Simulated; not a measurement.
# Ti2O4, PBE with spin-orbit coupling: a self-consistent calculation at fixed positions

Program: an electronic-structure code (development build), plane waves with its own PAW datasets. The cell is strained, with displaced atoms. It was generated, and needn't be a real material.

## Input

Lengths are in Å, energies in eV and positions fractional. Keys for the starting density, mixing and convergence are left out.

```yaml
crystal:
  lattice:
    - [-1.84607096, 1.84771907, 4.66356704]
    - [1.85046329, -1.8678601, 4.67331847]
    - [1.84751958, 1.86930872, -4.67157262]
  atoms:
    - { symbol: Ti, position: [0.98707705, 0.00896446, 0.00135109], spin: 1, spin_axis: [0.34468, 0.34874, -0.87154] }
    - { symbol: Ti, position: [0.72263203, 0.25181544, 0.48399336], spin: 1, spin_axis: [0.34468, 0.34874, -0.87154] }
    - { symbol: O, position: [0.19777385, 0.17070798, 0.01297857] }
    - { symbol: O, position: [0.94580123, 0.39483668, 0.49842839] }
    - { symbol: O, position: [0.59528385, 0.06599603, 0.51089633] }
    - { symbol: O, position: [0.86523515, 0.86266766, 0.05357878] }
kpoints:
  mp_grid: { grid: [5, 5, 7], shift: [0.5, 0.5, 0.0] }
magnetization:
  noncollinear: true
  spin_orbit: true
scf:
  occupations: { method: gaussian, width: 0.1104 }
hamiltonian:
  pseudopotentials: { kind: paw_fr }
  xc: pbe
basis:
  ecutwfc: 420
```

## Result

- Free energy: -7267.9374 eV per cell, -1211.3229 eV per atom (its zero depends on the PAW datasets)
- Energy extrapolated to zero smearing: -7267.9374 eV per cell
- Valence electrons: 48
- k-points at the start of the run: 175
- Spin: spinor wavefunctions, with every site's spin moment under 0.01 μB

Electrons near each atom are the smooth valence density's integral over a sphere (radii in Å: Ti 1.40, O 0.95). The spheres may overlap, only waves up to 11 Å⁻¹ are summed, and the values aren't ionic charges.

| Atom | Electrons |
|---|---|
| Ti 1 | 14.23 |
| Ti 2 | 13.83 |
| O 3 | 5.98 |
| O 4 | 6.01 |
| O 5 | 6.04 |
| O 6 | 6.18 |

Long-wave Fourier components of the smooth valence density, as its integral over the cell times exp(-iG·r), in electrons:

| h k l | d, Å | Re | Im |
|---|---|---|---|
| 1 1 -1 | 4.668 | 0.36 | 0.44 |
| 0 1 -1 | 3.458 | 12.6 | 12.6 |
| 1 0 0 | 3.448 | 12.0 | 11.8 |
| 0 1 0 | 3.439 | 13.9 | -14.0 |
| 1 0 -1 | 3.437 | 11.9 | -11.3 |
| 0 0 1 | 2.623 | -0.19 | -2.16 |
| 1 -1 0 | 2.620 | 0.28 | 0.97 |
| 1 2 -2 | 2.391 | -3.30 | 1.41 |
| 1 2 -1 | 2.382 | -0.78 | -0.29 |
| 2 1 -1 | 2.381 | 0.74 | 4.64 |
| 2 1 -2 | 2.380 | -2.96 | -0.28 |
| 2 2 -2 | 2.334 | 5.70 | 1.52 |
| 1 1 -2 | 2.289 | 2.42 | -0.77 |
| 0 2 -1 | 2.289 | 4.32 | -2.34 |

This state isn't known to be the ground state.
